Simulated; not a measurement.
# Bi4I4S4, PBE: a self-consistent calculation at fixed positions

Program: an electronic-structure code (development build), plane waves with its own PAW datasets. The cell is strained, with displaced atoms. It was generated, and needn't be a real material.

## Input

Lengths are in Å, energies in eV and positions fractional. Keys for the starting density, mixing and convergence are left out.

```yaml
crystal:
  lattice:
    - [8.742357, -0.038358, 0.022325]
    - [-0.04602, 10.282709, 0.073864]
    - [0.010925, 0.030128, 4.23808]
  atoms:
    - { symbol: Bi, position: [0.128017, 0.133226, 0.286639] }
    - { symbol: Bi, position: [0.876805, 0.886454, 0.794908] }
    - { symbol: Bi, position: [0.674811, 0.371661, 0.212013] }
    - { symbol: Bi, position: [0.347117, 0.63552, 0.799418] }
    - { symbol: I, position: [0.473614, 0.820125, 0.259889] }
    - { symbol: I, position: [0.520886, 0.183935, 0.771406] }
    - { symbol: I, position: [0.984663, 0.664998, 0.243663] }
    - { symbol: I, position: [0.003407, 0.33311, 0.735] }
    - { symbol: S, position: [0.841123, 0.008747, 0.288188] }
    - { symbol: S, position: [0.173549, 0.959176, 0.751847] }
    - { symbol: S, position: [0.324399, 0.460987, 0.224816] }
    - { symbol: S, position: [0.693625, 0.556625, 0.795015] }
kpoints:
  mp_grid: { grid: [2, 2, 4], shift: [0.0, 0.5, 0.0] }
magnetization:
  spin_polarized: false
scf:
  occupations: { method: fermi_dirac }
  lower_state_search: "off"
hamiltonian:
  pseudopotentials: { kind: paw }
  xc: pbe
basis:
  ecutwfc: 420
```

## Result

- Free energy: -83248.4529 eV per cell, -6937.3711 eV per atom (its zero depends on the PAW datasets)
- Energy extrapolated to zero smearing: -83248.4494 eV per cell
- Valence electrons: 152
- k-points at the start of the run: 8
- Spin: not polarised

Electrons near each atom are the smooth valence density's integral over a sphere (radii in Å: Bi 1.40, I 1.40, S 1.32). The spheres may overlap, only waves up to 11 Å⁻¹ are summed, and the values aren't ionic charges.

| Atom | Electrons |
|---|---|
| Bi 1 | 12.59 |
| Bi 2 | 12.77 |
| Bi 3 | 12.58 |
| Bi 4 | 12.62 |
| I 5 | 15.10 |
| I 6 | 15.07 |
| I 7 | 15.07 |
| I 8 | 15.07 |
| S 9 | 5.41 |
| S 10 | 5.20 |
| S 11 | 5.19 |
| S 12 | 5.15 |

Long-wave Fourier components of the smooth valence density, as its integral over the cell times exp(-iG·r), in electrons:

| h k l | d, Å | Re | Im |
|---|---|---|---|
| 0 1 0 | 10.282 | -1.59 | 0.69 |
| 1 0 0 | 8.742 | 6.48 | 1.30 |
| 1 -1 0 | 6.689 | -1.45 | -0.01 |
| 1 1 0 | 6.631 | 7.58 | -2.73 |
| 0 2 0 | 5.141 | -17.5 | 1.21 |
| 1 -2 0 | 4.449 | 28.9 | 0.63 |
| 1 2 0 | 4.414 | -15.7 | 3.90 |
| 2 0 0 | 4.371 | 31.1 | 5.16 |
| 0 0 1 | 4.238 | 7.23 | -0.54 |
| 2 -1 0 | 4.036 | 38.6 | -1.04 |
| 2 1 0 | 4.010 | -28.5 | 0.12 |
| 0 1 1 | 3.938 | 8.16 | 4.74 |
| 0 1 -1 | 3.898 | -17.5 | 2.31 |
| 1 0 1 | 3.821 | -4.78 | 2.45 |

This state isn't known to be the ground state.
